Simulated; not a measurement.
# Gd2PtSi4S6, PBE: a self-consistent calculation at fixed positions

Program: an electronic-structure code (development build), plane waves with its own PAW datasets. The cell is a slab in vacuum. It was generated, and needn't be a real material.

## Input

Lengths are in Å, energies in eV and positions fractional. Keys for the starting density, mixing and convergence are left out.

```yaml
crystal:
  lattice:
    - [4.434112, 0.0, 0.0]
    - [-0.227046, 18.705026, 0.0]
    - [0.0, 0.0, 15.880138]
  atoms:
    - { symbol: Gd, position: [0.676515, 0.307052, 0.049339] }
    - { symbol: Gd, position: [0.666728, 0.695479, 0.108068] }
    - { symbol: Pt, position: [0.192031, 0.988071, 0.084991] }
    - { symbol: Si, position: [0.174791, 0.390067, 0.146202] }
    - { symbol: Si, position: [0.144151, 0.589117, 0.005867] }
    - { symbol: Si, position: [0.696551, 0.174525, 0.191995] }
    - { symbol: Si, position: [0.168525, 0.782064, 0.195827] }
    - { symbol: S, position: [0.678827, 0.422282, 0.237206] }
    - { symbol: S, position: [0.152196, 0.535034, 0.167124] }
    - { symbol: S, position: [0.6775, 0.035409, 0.163435] }
    - { symbol: S, position: [0.184935, 0.935621, 0.237692] }
    - { symbol: S, position: [0.155945, 0.145559, 0.100466] }
    - { symbol: S, position: [0.176675, 0.843223, 0.055724] }
kpoints:
  mp_grid: { grid: [4, 1, 1], shift: [0.5, 0.5, 0.0] }
magnetization:
  spin_polarized: false
scf:
  occupations: { method: fermi_dirac }
  lower_state_search: "off"
hamiltonian:
  pseudopotentials: { kind: paw }
  xc: pbe
basis:
  ecutwfc: 420
```

## Result

- Free energy: -39119.7173 eV per cell, -3009.2090 eV per atom (its zero depends on the PAW datasets)
- Energy extrapolated to zero smearing: -39118.6491 eV per cell
- Valence electrons: 106
- k-points at the start of the run: 2
- Spin: not polarised

Electrons near each atom are the smooth valence density's integral over a sphere (radii in Å: Gd 1.40, Pt 1.40, Si 1.40, S 1.32). The spheres may overlap, only waves up to 11 Å⁻¹ are summed, and the values aren't ionic charges.

| Atom | Electrons |
|---|---|
| Gd 1 | 15.76 |
| Gd 2 | 15.70 |
| Pt 3 | 16.54 |
| Si 4 | 2.76 |
| Si 5 | 2.66 |
| Si 6 | 2.72 |
| Si 7 | 2.80 |
| S 8 | 4.94 |
| S 9 | 4.96 |
| S 10 | 4.96 |
| S 11 | 4.88 |
| S 12 | 5.03 |
| S 13 | 5.03 |

Long-wave Fourier components of the smooth valence density, as its integral over the cell times exp(-iG·r), in electrons:

| h k l | d, Å | Re | Im |
|---|---|---|---|
| 0 1 0 | 18.705 | 9.00 | 1.28 |
| 0 0 1 | 15.880 | 71.1 | -62.9 |
| 0 1 1 | 12.106 | 9.55 | -6.60 |
| 0 1 -1 | 12.106 | 3.81 | 6.38 |
| 0 2 0 | 9.352 | 1.96 | 5.39 |
| 0 2 1 | 8.059 | -2.28 | -4.73 |
| 0 2 -1 | 8.059 | -7.06 | 7.62 |
| 0 0 2 | 7.940 | 12.0 | -67.2 |
| 0 1 2 | 7.309 | 5.82 | -13.5 |
| 0 1 -2 | 7.309 | -2.14 | 5.59 |
| 0 3 0 | 6.235 | 30.5 | 0.06 |
| 0 2 2 | 6.053 | -16.0 | 1.73 |
| 0 2 -2 | 6.053 | -8.24 | 0.51 |
| 0 3 1 | 5.804 | 21.4 | -10.0 |

This state isn't known to be the ground state.
